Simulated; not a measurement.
# Pt2Tl4, PBE: a self-consistent calculation at fixed positions

Program: an electronic-structure code (development build), plane waves with its own PAW datasets. The cell is strained, with displaced atoms. It was generated, and needn't be a real material.

## Input

Lengths are in Å, energies in eV and positions fractional. Keys for the starting density, mixing and convergence are left out.

```yaml
crystal:
  lattice:
    - [-0.007297, 0.000741, 5.754125]
    - [3.514701, -3.530439, 2.872136]
    - [3.520307, 3.528748, -2.881081]
  atoms:
    - { symbol: Pt, position: [0.210484, 0.070428, 0.003622] }
    - { symbol: Pt, position: [0.78479, 0.018028, 0.038485] }
    - { symbol: Tl, position: [0.671431, 0.443028, 0.804005] }
    - { symbol: Tl, position: [0.139729, 0.18631, 0.458264] }
    - { symbol: Tl, position: [0.380792, 0.475651, 0.191872] }
    - { symbol: Tl, position: [0.848937, 0.789875, 0.482622] }
kpoints:
  mp_grid: { grid: [4, 4, 4], shift: [0.0, 0.5, 0.5] }
magnetization:
  spin_polarized: false
scf:
  occupations: { method: fermi_dirac }
  lower_state_search: "off"
hamiltonian:
  pseudopotentials: { kind: paw }
  xc: pbe
basis:
  ecutwfc: 420
```

## Result

- Free energy: -70821.9207 eV per cell, -11803.6535 eV per atom (its zero depends on the PAW datasets)
- Energy extrapolated to zero smearing: -70821.8868 eV per cell
- Valence electrons: 88
- k-points at the start of the run: 32
- Spin: not polarised

Electrons near each atom are the smooth valence density's integral over a sphere (radii in Å: Pt 1.40, Tl 1.40). The spheres may overlap, only waves up to 11 Å⁻¹ are summed, and the values aren't ionic charges.

| Atom | Electrons |
|---|---|
| Pt 1 | 16.98 |
| Pt 2 | 16.97 |
| Tl 3 | 11.38 |
| Tl 4 | 11.38 |
| Tl 5 | 11.32 |
| Tl 6 | 11.25 |

Long-wave Fourier components of the smooth valence density, as its integral over the cell times exp(-iG·r), in electrons:

| h k l | d, Å | Re | Im |
|---|---|---|---|
| 0 1 0 | 4.984 | 15.3 | -12.6 |
| 0 0 1 | 4.982 | 16.5 | -7.48 |
| 1 0 0 | 4.461 | 6.72 | 2.37 |
| 1 1 -1 | 4.460 | 2.13 | -1.35 |
| 1 0 -1 | 4.460 | 3.11 | 0.31 |
| 1 1 0 | 4.449 | 4.43 | -0.49 |
| 0 1 -1 | 3.530 | 12.9 | -4.74 |
| 0 1 1 | 3.518 | 12.8 | -12.6 |
| 2 1 -1 | 2.877 | 5.65 | 0.75 |
| 1 -1 0 | 2.768 | 25.5 | -0.85 |
| 1 1 -2 | 2.767 | -23.7 | 1.35 |
| 1 2 -1 | 2.765 | 12.3 | 3.03 |
| 1 -1 -1 | 2.765 | -13.7 | 8.31 |
| 1 0 1 | 2.765 | -13.3 | -0.83 |

This state isn't known to be the ground state.
